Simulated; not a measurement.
# Pd3Br4Ni2, r2SCAN: a self-consistent calculation at fixed positions

Program: an electronic-structure code (development build), plane waves with its own PAW datasets. The cell is a crystal's, with a point defect. It was generated, and needn't be a real material.

## Input

Lengths are in Å, energies in eV and positions fractional. Keys for the starting density, mixing and convergence are left out.

```yaml
crystal:
  lattice:
    - [-3.496176, 3.450535, 3.708004]
    - [3.432802, -3.485497, 3.681521]
    - [3.485927, 3.475247, -3.74059]
  atoms:
    - { symbol: Pd, position: [0.187473, 0.166444, 0.407629] }
    - { symbol: Br, position: [0.216308, 0.811195, 0.053636] }
    - { symbol: Br, position: [0.763237, 0.76761, 0.52933] }
    - { symbol: Br, position: [0.743182, 0.223059, 0.944261] }
    - { symbol: Ni, position: [0.244771, 0.763675, 0.50319] }
    - { symbol: Ni, position: [0.737618, 0.286836, 0.541502] }
    - { symbol: Br, position: [0.344711, 0.366302, 0.982681] }
    - { symbol: Pd, position: [0.661105, 0.651883, 0.983765] }
    - { symbol: Pd, position: [0.981518, 0.997465, 0.97145] }
kpoints:
  mp_grid: { grid: [4, 4, 4], shift: [0.0, 0.0, 0.0] }
magnetization:
  spin_polarized: false
scf:
  occupations: { method: fermi_dirac, width: 0.0633 }
  lower_state_search: "off"
hamiltonian:
  pseudopotentials: { kind: paw }
  xc: r2scan
basis:
  ecutwfc: 500
```

## Result

- Free energy: -43810.3077 eV per cell, -4867.8120 eV per atom (its zero depends on the PAW datasets)
- Energy extrapolated to zero smearing: -43810.2135 eV per cell
- Valence electrons: 118
- k-points at the start of the run: 36
- Spin: not polarised

Electrons near each atom are the smooth valence density's integral over a sphere (radii in Å: Pd 1.40, Br 1.40, Ni 1.38). The spheres may overlap, only waves up to 11 Å⁻¹ are summed, and the values aren't ionic charges.

| Atom | Electrons |
|---|---|
| Pd 1 | 17.46 |
| Br 2 | 6.53 |
| Br 3 | 6.40 |
| Br 4 | 6.30 |
| Ni 5 | 16.93 |
| Ni 6 | 16.96 |
| Br 7 | 6.43 |
| Pd 8 | 17.42 |
| Pd 9 | 18.55 |

Long-wave Fourier components of the smooth valence density, as its integral over the cell times exp(-iG·r), in electrons:

| h k l | d, Å | Re | Im |
|---|---|---|---|
| 1 0 -1 | 5.094 | 17.2 | 20.3 |
| 0 1 -1 | 5.077 | 2.69 | 17.7 |
| 1 0 0 | 5.029 | 10.5 | 1.49 |
| 0 1 0 | 5.007 | 11.6 | 0.76 |
| 1 -1 0 | 4.902 | 14.9 | -9.47 |
| 0 0 1 | 4.887 | -4.73 | 1.90 |
| 1 1 -1 | 3.694 | 0.90 | -5.10 |
| 1 -1 1 | 3.463 | 35.4 | 0.39 |
| 1 -1 -1 | 3.459 | 37.0 | 13.4 |
| 1 1 -2 | 2.974 | 21.6 | -2.22 |
| 2 0 -1 | 2.958 | 39.8 | 1.37 |
| 0 2 -1 | 2.943 | 40.7 | -7.81 |
| 1 1 0 | 2.921 | 28.5 | -17.6 |
| 1 0 -2 | 2.871 | -6.56 | -1.42 |

This state isn't known to be the ground state.
